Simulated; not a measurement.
# SrFe2As2, PBE: a self-consistent calculation at fixed positions

Program: an electronic-structure code (development build), plane waves with its own PAW datasets. The cell is strained, with displaced atoms. It was generated, and needn't be a real material.

## Input

Lengths are in Å, energies in eV and positions fractional. Keys for the starting density, mixing and convergence are left out.

```yaml
crystal:
  lattice:
    - [-0.039032, 3.860038, 0.051882]
    - [3.86876, -0.039032, -0.029319]
    - [1.961052, 1.828771, -6.231108]
  atoms:
    - { symbol: Sr, position: [0.973931, 0.970674, 0.996032] }
    - { symbol: Fe, position: [0.263412, 0.735636, 0.512272] }
    - { symbol: Fe, position: [0.780314, 0.249504, 0.477957] }
    - { symbol: As, position: [0.33032, 0.389479, 0.287482] }
    - { symbol: As, position: [0.622048, 0.637971, 0.712932] }
kpoints:
  mp_grid: { grid: [5, 5, 3], shift: [0.5, 0.0, 0.0] }
magnetization:
  spin_polarized: false
scf:
  occupations: { method: fermi_dirac }
  lower_state_search: "off"
hamiltonian:
  pseudopotentials: { kind: paw }
  xc: pbe
basis:
  ecutwfc: 420
```

## Result

- Free energy: -22219.5211 eV per cell, -4443.9042 eV per atom (its zero depends on the PAW datasets)
- Energy extrapolated to zero smearing: -22219.4444 eV per cell
- Valence electrons: 72
- k-points at the start of the run: 38
- Spin: not polarised

Electrons near each atom are the smooth valence density's integral over a sphere (radii in Å: Sr 1.40, Fe 1.40, As 1.40). The spheres may overlap, only waves up to 11 Å⁻¹ are summed, and the values aren't ionic charges.

| Atom | Electrons |
|---|---|
| Sr 1 | 8.06 |
| Fe 2 | 16.12 |
| Fe 3 | 16.08 |
| As 4 | 14.56 |
| As 5 | 14.49 |

Long-wave Fourier components of the smooth valence density, as its integral over the cell times exp(-iG·r), in electrons:

| h k l | d, Å | Re | Im |
|---|---|---|---|
| 0 0 1 | 6.240 | -27.5 | -0.69 |
| 1 0 0 | 3.714 | -6.68 | -1.30 |
| 0 1 1 | 3.710 | -7.81 | 2.13 |
| 0 1 0 | 3.679 | -11.6 | 2.41 |
| 1 0 1 | 3.659 | -7.14 | -1.17 |
| 0 0 2 | 3.120 | 9.10 | 1.69 |
| 1 0 -1 | 2.867 | 18.3 | 3.90 |
| 0 1 2 | 2.853 | 26.4 | -0.22 |
| 0 1 -1 | 2.812 | 23.8 | -0.65 |
| 1 0 2 | 2.793 | 17.5 | 3.70 |
| 1 -1 0 | 2.759 | 1.10 | 8.39 |
| 1 1 1 | 2.705 | 0.94 | 3.95 |
| 1 -1 -1 | 2.551 | 17.5 | -6.11 |
| 1 -1 1 | 2.497 | 22.0 | -3.51 |

This state isn't known to be the ground state.
